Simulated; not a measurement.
# Ti6P4Al2, r2SCAN: a self-consistent calculation at fixed positions

Program: an electronic-structure code (development build), plane waves with its own PAW datasets. The cell is a known structure type with other elements put in, then strained and with its atoms displaced. It was generated, and needn't be a real material.

## Input

Lengths are in Å, energies in eV and positions fractional. Keys for the starting density, mixing and convergence are left out.

```yaml
crystal:
  lattice:
    - [1.634016, 2.925921, 0.104605]
    - [-1.691047, 2.958848, 0.015882]
    - [0.540947, 0.424127, 20.615333]
  atoms:
    - { symbol: Ti, position: [0.942717, 0.03145, 0.001632] }
    - { symbol: Ti, position: [0.003653, 0.018682, 0.499134] }
    - { symbol: P, position: [0.3296, 0.361749, 0.56998] }
    - { symbol: P, position: [0.682753, 0.671922, 0.079706] }
    - { symbol: P, position: [0.320358, 0.358873, 0.933707] }
    - { symbol: P, position: [0.72635, 0.618591, 0.431941] }
    - { symbol: Ti, position: [0.307348, 0.343769, 0.130742] }
    - { symbol: Ti, position: [0.66643, 0.610373, 0.633106] }
    - { symbol: Ti, position: [0.365585, 0.288829, 0.371783] }
    - { symbol: Ti, position: [0.726493, 0.672065, 0.876556] }
    - { symbol: Al, position: [0.999865, 0.949028, 0.245261] }
    - { symbol: Al, position: [0.994175, 0.052175, 0.750877] }
kpoints:
  mp_grid: { grid: [6, 6, 1], shift: [0.0, 0.0, 0.5] }
magnetization:
  spin_polarized: false
scf:
  occupations: { method: fermi_dirac, width: 0.0158 }
  lower_state_search: "off"
hamiltonian:
  pseudopotentials: { kind: paw }
  xc: r2scan
basis:
  ecutwfc: 500
```

## Result

- Free energy: -19151.1948 eV per cell, -1595.9329 eV per atom (its zero depends on the PAW datasets)
- Energy extrapolated to zero smearing: -19151.1904 eV per cell
- Valence electrons: 98
- k-points at the start of the run: 20
- Spin: not polarised

Electrons near each atom are the smooth valence density's integral over a sphere (radii in Å: Ti 1.40, P 1.39, Al 1.40). The spheres may overlap, only waves up to 11 Å⁻¹ are summed, and the values aren't ionic charges.

| Atom | Electrons |
|---|---|
| Ti 1 | 11.30 |
| Ti 2 | 11.43 |
| P 3 | 5.28 |
| P 4 | 5.43 |
| P 5 | 5.46 |
| P 6 | 5.41 |
| Ti 7 | 11.43 |
| Ti 8 | 11.12 |
| Ti 9 | 11.15 |
| Ti 10 | 11.23 |
| Al 11 | 1.73 |
| Al 12 | 1.73 |

Long-wave Fourier components of the smooth valence density, as its integral over the cell times exp(-iG·r), in electrons:

| h k l | d, Å | Re | Im |
|---|---|---|---|
| 0 0 1 | 20.580 | 0.37 | -0.63 |
| 0 0 2 | 10.290 | 26.8 | -0.70 |
| 0 0 3 | 6.860 | 0.10 | -0.37 |
| 0 0 4 | 5.145 | -19.1 | 3.37 |
| 0 0 5 | 4.116 | -1.89 | 0.64 |
| 0 0 6 | 3.430 | 10.9 | 0.46 |
| 1 1 0 | 2.940 | -3.63 | 1.01 |
| 0 0 7 | 2.940 | -1.31 | -0.30 |
| 1 1 1 | 2.928 | 10.7 | 5.21 |
| 0 1 0 | 2.918 | -4.00 | -4.26 |
| 0 1 -1 | 2.900 | 14.5 | 4.25 |
| 1 1 -1 | 2.894 | -17.7 | 2.52 |
| 0 1 1 | 2.879 | -14.2 | -0.50 |
| 1 0 0 | 2.866 | 0.33 | 3.75 |

This state isn't known to be the ground state.
